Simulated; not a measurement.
# Pt2Ge2Nd, HSE06: a self-consistent calculation at fixed positions

Program: an electronic-structure code (development build), plane waves with its own PAW datasets. The cell is a known structure type with other elements put in, at an estimated volume. It was generated, and needn't be a real material.

## Input

Lengths are in Å, energies in eV and positions fractional. Keys for the starting density, mixing and convergence are left out.

```yaml
crystal:
  lattice:
    - [0.0, 4.302305, 0.0]
    - [4.302305, 0.0, 0.0]
    - [2.151152, 2.151152, -5.002539]
  symmetry: { detect: false, time_reversal: true }
  atoms:
    - { symbol: Pt, position: [0.75, 0.25, 0.5] }
    - { symbol: Pt, position: [0.25, 0.75, 0.5] }
    - { symbol: Ge, position: [0.38, 0.38, 0.24] }
    - { symbol: Ge, position: [0.62, 0.62, 0.76] }
    - { symbol: Nd, position: [0.0, 0.0, 0.0], spin: 3.0 }
kpoints:
  mp_grid: { grid: [3, 3, 2], shift: [0, 0, 0] }
magnetization:
  spin_polarized: true
scf:
  occupations: { method: fermi_dirac, width: 0.0441 }
hamiltonian:
  pseudopotentials: { kind: paw }
  xc: hse06
basis:
  ecutwfc: 420
```

## Result

The hybrid ran on the mesh above. Its free energy and density were then corrected to a 5×5×4 mesh, by adding the change that a PBE run showed between the two meshes.

- Free energy: -40980.7359 eV per cell, -8196.1472 eV per atom (its zero depends on the PAW datasets)
- Valence electrons: 78
- k-points at the start of the run: 10
- Spin: collinear
- Total spin moment of the cell: about 3.4 μB

Electrons near each atom are the smooth valence density's integral over a sphere (radii in Å: Pt 1.40, Ge 1.40, Nd 1.40). The spheres may overlap, only waves up to 11 Å⁻¹ are summed, and the values aren't ionic charges. The spin moments are the program's own, from other spheres that don't overlap.

| Atom | Electrons | Spin moment, μB |
|---|---|---|
| Pt 1 | 17.24 | 0.06 |
| Pt 2 | 17.24 | 0.06 |
| Ge 3 | 13.36 | 0.02 |
| Ge 4 | 13.36 | 0.02 |
| Nd 5 | 11.39 | 3.13 |

Long-wave Fourier components of the smooth valence density, as the integral over the cell of the density times exp(-iG·r), in electrons:

| h k l | d, Å | Re | Im |
|---|---|---|---|
| 0 0 1 | 5.003 | -18.0 | 0.00 |
| 0 1 0 | 3.952 | -7.48 | 0.00 |
| 1 0 0 | 3.952 | -7.48 | 0.00 |
| 0 1 1 | 3.952 | -7.48 | 0.00 |
| 1 0 1 | 3.952 | -7.49 | 0.00 |
| 1 -1 0 | 3.042 | 3.88 | 0.00 |
| 1 1 1 | 3.042 | 3.90 | 0.00 |
| 0 1 -1 | 2.636 | 16.7 | 0.00 |
| 1 0 -1 | 2.636 | 16.7 | 0.00 |
| 0 1 2 | 2.636 | 16.7 | 0.00 |
| 1 0 2 | 2.636 | 16.7 | 0.00 |
| 1 1 0 | 2.599 | 25.1 | 0.00 |
| 1 -1 1 | 2.599 | 25.1 | 0.00 |
| 1 -1 -1 | 2.599 | 25.1 | 0.00 |

This state isn't known to be the ground state. The atoms' spin moments are those before the correction to the finer mesh. A hybrid can settle in a wrong state on a partly filled d or f shell, so these values are doubtful.
